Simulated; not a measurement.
# EuRh, PBE +U: a self-consistent calculation at fixed positions

Program: an electronic-structure code (development build), plane waves with its own PAW datasets. The cell is a known structure type with other elements put in, then strained and with its atoms displaced. It was generated, and needn't be a real material.

## Input

Lengths are in Å, energies in eV and positions fractional. Keys for the starting density, mixing and convergence are left out.

```yaml
crystal:
  lattice:
    - [3.516889, -0.011991, 0.024076]
    - [-0.011991, 3.445591, 0.010082]
    - [0.024076, 0.010082, 3.496401]
  atoms:
    - { symbol: Eu, position: [0.010931, 0.037673, 0.988362], spin: -1.67 }
    - { symbol: Rh, position: [0.515198, 0.526056, 0.500428], spin: 2.33 }
kpoints:
  mp_grid: { grid: [5, 5, 5], shift: [0.5, 0.5, 0.0] }
magnetization:
  spin_polarized: true
scf:
  occupations: { method: fermi_dirac }
hamiltonian:
  pseudopotentials: { kind: paw }
  xc: pbe
  hubbard: { projectors: atomic, sites: [{ species: Eu, l: f, u_eff: 3.05 }] }
basis:
  ecutwfc: 420
```

## Result

- Free energy: -15169.6579 eV per cell, -7584.8289 eV per atom (its zero depends on the PAW datasets)
- Valence electrons: 34
- Spin: collinear
- Total spin moment of the cell: about -6.8 μB

Electrons near each atom are the smooth valence density's integral over a sphere (radii in Å: Eu 1.40, Rh 1.40). The spheres may overlap, only waves up to 11 Å⁻¹ are summed, and the values aren't ionic charges. The spin moments are the program's own, from other spheres that don't overlap.

| Atom | Electrons | Spin moment, μB |
|---|---|---|
| Eu 1 | 14.98 | -6.69 |
| Rh 2 | 16.17 | 0.19 |

Eigenvalues of the Hubbard occupation matrices (spin up; spin down):

- Eu 1 4f: 0.00 0.00 0.00 0.01 0.01 0.01 0.01; 0.83 0.98 0.98 0.98 0.98 0.99 0.99

Long-wave Fourier components of the smooth valence density, as its integral over the cell times exp(-iG·r), in electrons:

| h k l | d, Å | Re | Im |
|---|---|---|---|
| 1 0 0 | 3.517 | -1.04 | 0.40 |
| 0 0 1 | 3.496 | -1.07 | 0.84 |
| 0 1 0 | 3.446 | -1.21 | -0.61 |
| 1 0 1 | 2.497 | 17.0 | -0.85 |
| 1 -1 0 | 2.470 | 16.7 | 1.94 |
| 1 0 -1 | 2.462 | 16.7 | -1.94 |
| 0 1 1 | 2.461 | 16.5 | -2.76 |
| 1 1 0 | 2.453 | 16.1 | -4.63 |
| 0 1 -1 | 2.447 | 16.2 | -3.81 |
| 1 -1 1 | 2.022 | -0.82 | 1.02 |
| 1 1 1 | 2.021 | -0.59 | 0.34 |
| 1 -1 -1 | 2.012 | -0.66 | 0.10 |
| 1 1 -1 | 1.995 | -0.85 | -0.53 |
| 2 0 0 | 1.758 | 9.91 | -1.66 |

This state isn't known to be the ground state.
